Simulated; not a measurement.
# B8P7, PBE: a self-consistent calculation at fixed positions

Program: an electronic-structure code (development build), plane waves with its own PAW datasets. The cell is a crystal's, with a point defect. It was generated, and needn't be a real material.

## Input

Lengths are in Å, energies in eV and positions fractional. Keys for the starting density, mixing and convergence are left out.

```yaml
crystal:
  lattice:
    - [0.0, 4.60123325, 4.60123325]
    - [4.60123325, 0.0, 4.60123325]
    - [4.60123325, 4.60123325, 0.0]
  atoms:
    - { symbol: B, position: [0.0, 0.0, 0.0] }
    - { symbol: B, position: [0.0, 0.0, 0.5] }
    - { symbol: B, position: [0.0, 0.5, 0.0] }
    - { symbol: B, position: [0.0, 0.5, 0.5] }
    - { symbol: B, position: [0.5, 0.0, 0.0] }
    - { symbol: B, position: [0.5, 0.0, 0.5] }
    - { symbol: B, position: [0.5, 0.5, 0.0] }
    - { symbol: B, position: [0.5, 0.5, 0.5] }
    - { symbol: P, position: [0.125, 0.125, 0.125] }
    - { symbol: P, position: [0.125, 0.125, 0.625] }
    - { symbol: P, position: [0.125, 0.625, 0.125] }
    - { symbol: P, position: [0.125, 0.625, 0.625] }
    - { symbol: P, position: [0.625, 0.125, 0.125] }
    - { symbol: P, position: [0.625, 0.125, 0.625] }
    - { symbol: P, position: [0.625, 0.625, 0.125] }
kpoints:
  mp_grid: { grid: [4, 4, 4], shift: [0.0, 0.0, 0.0] }
magnetization:
  spin_polarized: true
  initial_magnetization: 1.0
scf:
  occupations: { method: fermi_dirac, width: 0.0116 }
hamiltonian:
  pseudopotentials: { kind: paw }
  xc: pbe
basis:
  ecutwfc: 420
total_charge: 2
```

## Result

- Free energy: -6552.5745 eV per cell, -436.8383 eV per atom (its zero depends on the PAW datasets)
- Energy extrapolated to zero smearing: -6552.5723 eV per cell
- Valence electrons: 57
- k-points at the start of the run: 8
- Spin: collinear, with every site's spin moment under 0.01 μB

Electrons near each atom are the smooth valence density's integral over a sphere (radii in Å: B 1.15, P 1.39). The spheres may overlap, only waves up to 11 Å⁻¹ are summed, and the values aren't ionic charges.

| Atom | Electrons |
|---|---|
| B 1 | 3.09 |
| B 2 | 3.09 |
| B 3 | 3.09 |
| B 4 | 2.73 |
| B 5 | 3.09 |
| B 6 | 2.73 |
| B 7 | 2.73 |
| B 8 | 2.73 |
| P 9 | 4.95 |
| P 10 | 4.96 |
| P 11 | 4.96 |
| P 12 | 4.96 |
| P 13 | 4.96 |
| P 14 | 4.96 |
| P 15 | 4.96 |

Long-wave Fourier components of the smooth valence density, as its integral over the cell times exp(-iG·r), in electrons:

| h k l | d, Å | Re | Im |
|---|---|---|---|
| 0 0 1 | 5.313 | 2.68 | -2.56 |
| 0 1 0 | 5.313 | 2.68 | -2.56 |
| 1 0 0 | 5.313 | 2.68 | -2.56 |
| 1 1 1 | 5.313 | -2.68 | -2.56 |
| 0 1 1 | 4.601 | 0.00 | 3.26 |
| 1 0 1 | 4.601 | 0.00 | 3.26 |
| 1 1 0 | 4.601 | 0.00 | 3.26 |
| 0 1 -1 | 3.254 | -2.14 | 0.00 |
| 1 0 -1 | 3.254 | -2.14 | 0.00 |
| 1 1 2 | 3.254 | 2.14 | 0.00 |
| 1 2 1 | 3.254 | 2.14 | 0.00 |
| 1 -1 0 | 3.254 | -2.14 | 0.00 |
| 2 1 1 | 3.254 | 2.14 | 0.00 |
| 0 1 2 | 2.775 | -0.89 | -1.08 |

This state isn't known to be the ground state.
